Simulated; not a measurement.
# As2Cu6S8, PBE: a self-consistent calculation at fixed positions

Program: an electronic-structure code (development build), plane waves with its own PAW datasets. The cell is a slab in vacuum. It was generated, and needn't be a real material.

## Input

Lengths are in Å, energies in eV and positions fractional. Keys for the starting density, mixing and convergence are left out.

```yaml
crystal:
  lattice:
    - [9.711838, 0.0, 0.0]
    - [-0.023581, 6.090047, 0.0]
    - [0.0, 0.0, 17.050535]
  atoms:
    - { symbol: As, position: [0.980671, 0.999471, 0.024022] }
    - { symbol: As, position: [0.091401, 0.474843, 0.263135] }
    - { symbol: Cu, position: [0.815066, 0.527139, 0.111175] }
    - { symbol: Cu, position: [0.24896, 0.001883, 0.173258] }
    - { symbol: Cu, position: [0.610678, 0.014247, 0.084863] }
    - { symbol: Cu, position: [0.466532, 0.50211, 0.184787] }
    - { symbol: Cu, position: [0.887009, 0.029478, 0.240206] }
    - { symbol: Cu, position: [0.187934, 0.513694, 0.049514] }
    - { symbol: S, position: [0.948748, 0.373339, 0.019392] }
    - { symbol: S, position: [0.110081, 0.861226, 0.267566] }
    - { symbol: S, position: [0.848572, 0.867277, 0.119637] }
    - { symbol: S, position: [0.245589, 0.401022, 0.174339] }
    - { symbol: S, position: [0.610782, 0.352537, 0.093285] }
    - { symbol: S, position: [0.463289, 0.874151, 0.191711] }
    - { symbol: S, position: [0.895555, 0.363799, 0.231639] }
    - { symbol: S, position: [0.188877, 0.860882, 0.045558] }
kpoints:
  mp_grid: { grid: [2, 3, 1], shift: [0.0, 0.5, 0.0] }
magnetization:
  spin_polarized: false
scf:
  occupations: { method: fermi_dirac }
  lower_state_search: "off"
hamiltonian:
  pseudopotentials: { kind: paw }
  xc: pbe
basis:
  ecutwfc: 420
```

## Result

- Free energy: -56678.1973 eV per cell, -3542.3873 eV per atom (its zero depends on the PAW datasets)
- Energy extrapolated to zero smearing: -56677.9919 eV per cell
- Valence electrons: 192
- k-points at the start of the run: 4
- Spin: not polarised

Electrons near each atom are the smooth valence density's integral over a sphere (radii in Å: As 1.40, Cu 1.40, S 1.32). The spheres may overlap, only waves up to 11 Å⁻¹ are summed, and the values aren't ionic charges.

| Atom | Electrons |
|---|---|
| As 1 | 14.17 |
| As 2 | 14.33 |
| Cu 3 | 18.92 |
| Cu 4 | 18.63 |
| Cu 5 | 18.48 |
| Cu 6 | 18.56 |
| Cu 7 | 18.67 |
| Cu 8 | 18.54 |
| S 9 | 5.30 |
| S 10 | 5.28 |
| S 11 | 5.54 |
| S 12 | 5.52 |
| S 13 | 5.46 |
| S 14 | 5.26 |
| S 15 | 5.68 |
| S 16 | 5.46 |

Long-wave Fourier components of the smooth valence density, as its integral over the cell times exp(-iG·r), in electrons:

| h k l | d, Å | Re | Im |
|---|---|---|---|
| 0 0 1 | 17.050 | 105 | -129 |
| 1 0 0 | 9.712 | 32.1 | -6.92 |
| 0 0 2 | 8.525 | -20.1 | -99.7 |
| 1 0 1 | 8.439 | 4.72 | -14.9 |
| 1 0 -1 | 8.439 | 16.8 | 16.4 |
| 1 0 2 | 6.407 | 4.72 | 19.5 |
| 1 0 -2 | 6.407 | -2.72 | -3.51 |
| 0 1 0 | 6.090 | -0.41 | -1.69 |
| 0 1 1 | 5.735 | -2.26 | 2.06 |
| 0 1 -1 | 5.735 | 1.61 | -0.18 |
| 0 0 3 | 5.684 | -26.3 | -16.3 |
| 1 -1 0 | 5.168 | -3.00 | 14.7 |
| 1 1 0 | 5.151 | 10.9 | 11.4 |
| 0 1 2 | 4.955 | 1.21 | 6.66 |

This state isn't known to be the ground state.
